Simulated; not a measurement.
# Cr8As6, PBE: a self-consistent calculation at fixed positions

Program: an electronic-structure code (development build), plane waves with its own PAW datasets. The cell is strained, with displaced atoms. It was generated, and needn't be a real material.

## Input

Lengths are in Å, energies in eV and positions fractional. Keys for the starting density, mixing and convergence are left out.

```yaml
crystal:
  lattice:
    - [0.056974, 3.435367, -0.148946]
    - [6.397777, -1.611778, 0.002537]
    - [2.016445, 0.413938, -9.000776]
  atoms:
    - { symbol: Cr, position: [0.679046, 0.319753, 0.554865] }
    - { symbol: As, position: [0.843564, 0.650858, 0.657779] }
    - { symbol: Cr, position: [0.438225, 0.887513, 0.719358] }
    - { symbol: As, position: [0.370425, 0.735752, 0.979325] }
    - { symbol: Cr, position: [0.014797, 0.0146, 0.508332] }
    - { symbol: Cr, position: [0.574575, 0.135478, 0.283356] }
    - { symbol: As, position: [0.64993, 0.288276, 0.019862] }
    - { symbol: Cr, position: [0.364405, 0.7012, 0.450209] }
    - { symbol: As, position: [0.926097, 0.869239, 0.280869] }
    - { symbol: As, position: [0.178972, 0.374056, 0.354852] }
    - { symbol: As, position: [0.072518, 0.13425, 0.738208] }
    - { symbol: Cr, position: [0.018325, 0.997061, 0.998605] }
    - { symbol: Cr, position: [0.229563, 0.461623, 0.820983] }
    - { symbol: Cr, position: [0.753419, 0.573463, 0.162214] }
kpoints:
  mp_grid: { grid: [5, 3, 2], shift: [0.0, 0.5, 0.0] }
magnetization:
  spin_polarized: false
scf:
  occupations: { method: fermi_dirac }
  lower_state_search: "off"
hamiltonian:
  pseudopotentials: { kind: paw }
  xc: pbe
basis:
  ecutwfc: 420
```

## Result

- Free energy: -56158.0028 eV per cell, -4011.2859 eV per atom (its zero depends on the PAW datasets)
- Energy extrapolated to zero smearing: -56157.6325 eV per cell
- Valence electrons: 202
- k-points at the start of the run: 16
- Spin: not polarised

Electrons near each atom are the smooth valence density's integral over a sphere (radii in Å: Cr 1.40, As 1.40). The spheres may overlap, only waves up to 11 Å⁻¹ are summed, and the values aren't ionic charges.

| Atom | Electrons |
|---|---|
| Cr 1 | 13.64 |
| As 2 | 14.69 |
| Cr 3 | 13.99 |
| As 4 | 14.50 |
| Cr 5 | 13.91 |
| Cr 6 | 13.77 |
| As 7 | 14.32 |
| Cr 8 | 13.70 |
| As 9 | 14.66 |
| As 10 | 14.63 |
| As 11 | 14.72 |
| Cr 12 | 13.65 |
| Cr 13 | 13.67 |
| Cr 14 | 13.63 |

Long-wave Fourier components of the smooth valence density, as its integral over the cell times exp(-iG·r), in electrons:

| h k l | d, Å | Re | Im |
|---|---|---|---|
| 0 0 1 | 8.953 | -9.81 | 2.89 |
| 0 1 0 | 6.255 | 6.82 | 2.49 |
| 0 1 1 | 5.784 | -5.28 | 2.83 |
| 0 1 -1 | 4.653 | -0.24 | 0.68 |
| 0 0 2 | 4.476 | -0.14 | 1.05 |
| 0 1 2 | 4.111 | 4.74 | 0.58 |
| 1 0 0 | 3.314 | 8.28 | 0.43 |
| 0 1 -2 | 3.301 | -7.24 | -1.18 |
| 1 -1 0 | 3.292 | 8.16 | -0.03 |
| 1 0 1 | 3.264 | 9.19 | 3.63 |
| 0 2 1 | 3.187 | 7.29 | 2.40 |
| 0 2 0 | 3.127 | -5.06 | 0.74 |
| 1 -1 1 | 3.112 | -14.4 | -5.27 |
| 1 -1 -1 | 3.068 | 7.75 | -0.34 |

This state isn't known to be the ground state.
